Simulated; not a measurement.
# I5Cs2Te, r2SCAN +U: a self-consistent calculation at fixed positions

Program: an electronic-structure code (development build), plane waves with its own PAW datasets. The cell is a crystal's, with a point defect. It was generated, and needn't be a real material.

## Input

Lengths are in Å, energies in eV and positions fractional. Keys for the starting density, mixing and convergence are left out.

```yaml
crystal:
  lattice:
    - [0.063444, 6.157386, 5.824177]
    - [5.881763, 0.084811, 5.802809]
    - [5.864466, 6.118721, 0.102108]
  atoms:
    - { symbol: I, position: [0.748036, 0.252965, 0.246966] }
    - { symbol: I, position: [0.254162, 0.743576, 0.244748] }
    - { symbol: I, position: [0.750331, 0.256864, 0.745785] }
    - { symbol: I, position: [0.259635, 0.258156, 0.738682] }
    - { symbol: I, position: [0.748855, 0.748697, 0.251935] }
    - { symbol: Cs, position: [0.249516, 0.251255, 0.247329] }
    - { symbol: Cs, position: [0.757044, 0.745907, 0.744709] }
    - { symbol: Te, position: [0.001275, 0.000948, 0.99783] }
kpoints:
  mp_grid: { grid: [3, 3, 3], shift: [0.5, 0.0, 0.5] }
magnetization:
  spin_polarized: false
scf:
  occupations: { method: fermi_dirac }
  lower_state_search: "off"
hamiltonian:
  pseudopotentials: { kind: paw }
  xc: r2scan
  hubbard:
    projectors: all-electron-ortho-atomic
    sites: [{ species: Te, l: p, u_eff: 5.83 }]
basis:
  ecutwfc: 500
```

## Result

- Free energy: -56010.1424 eV per cell, -7001.2678 eV per atom (its zero depends on the PAW datasets)
- Energy extrapolated to zero smearing: -56010.0867 eV per cell
- Valence electrons: 119
- k-points at the start of the run: 14
- Spin: not polarised

Electrons near each atom are the smooth valence density's integral over a sphere (radii in Å: I 1.40, Cs 1.40, Te 1.40). The spheres may overlap, only waves up to 11 Å⁻¹ are summed, and the values aren't ionic charges.

| Atom | Electrons |
|---|---|
| I 1 | 15.04 |
| I 2 | 15.06 |
| I 3 | 15.06 |
| I 4 | 15.07 |
| I 5 | 15.07 |
| Cs 6 | 6.66 |
| Cs 7 | 6.67 |
| Te 8 | 13.88 |

Eigenvalues of the Hubbard occupation matrices (for one spin):

- Te 8 5p: 0.49 0.49 0.84

Long-wave Fourier components of the smooth valence density, as its integral over the cell times exp(-iG·r), in electrons:

| h k l | d, Å | Re | Im |
|---|---|---|---|
| 1 1 1 | 6.903 | 14.6 | -15.2 |
| 1 0 0 | 6.803 | 12.8 | 15.1 |
| 0 1 0 | 6.775 | 11.3 | -15.3 |
| 0 0 1 | 6.744 | 13.0 | -15.0 |
| 1 0 1 | 6.095 | 15.2 | 0.10 |
| 0 1 1 | 5.841 | 44.5 | 0.77 |
| 1 1 0 | 5.761 | 15.2 | 0.82 |
| 1 1 2 | 4.233 | 8.67 | -0.69 |
| 2 1 1 | 4.231 | -16.9 | 1.30 |
| 1 -1 0 | 4.201 | 8.60 | -0.56 |
| 0 1 -1 | 4.144 | -16.7 | 1.22 |
| 1 2 1 | 4.130 | 8.40 | 1.60 |
| 1 0 -1 | 4.074 | 8.33 | -0.33 |
| 2 1 2 | 3.675 | 10.6 | -11.6 |

This state isn't known to be the ground state.
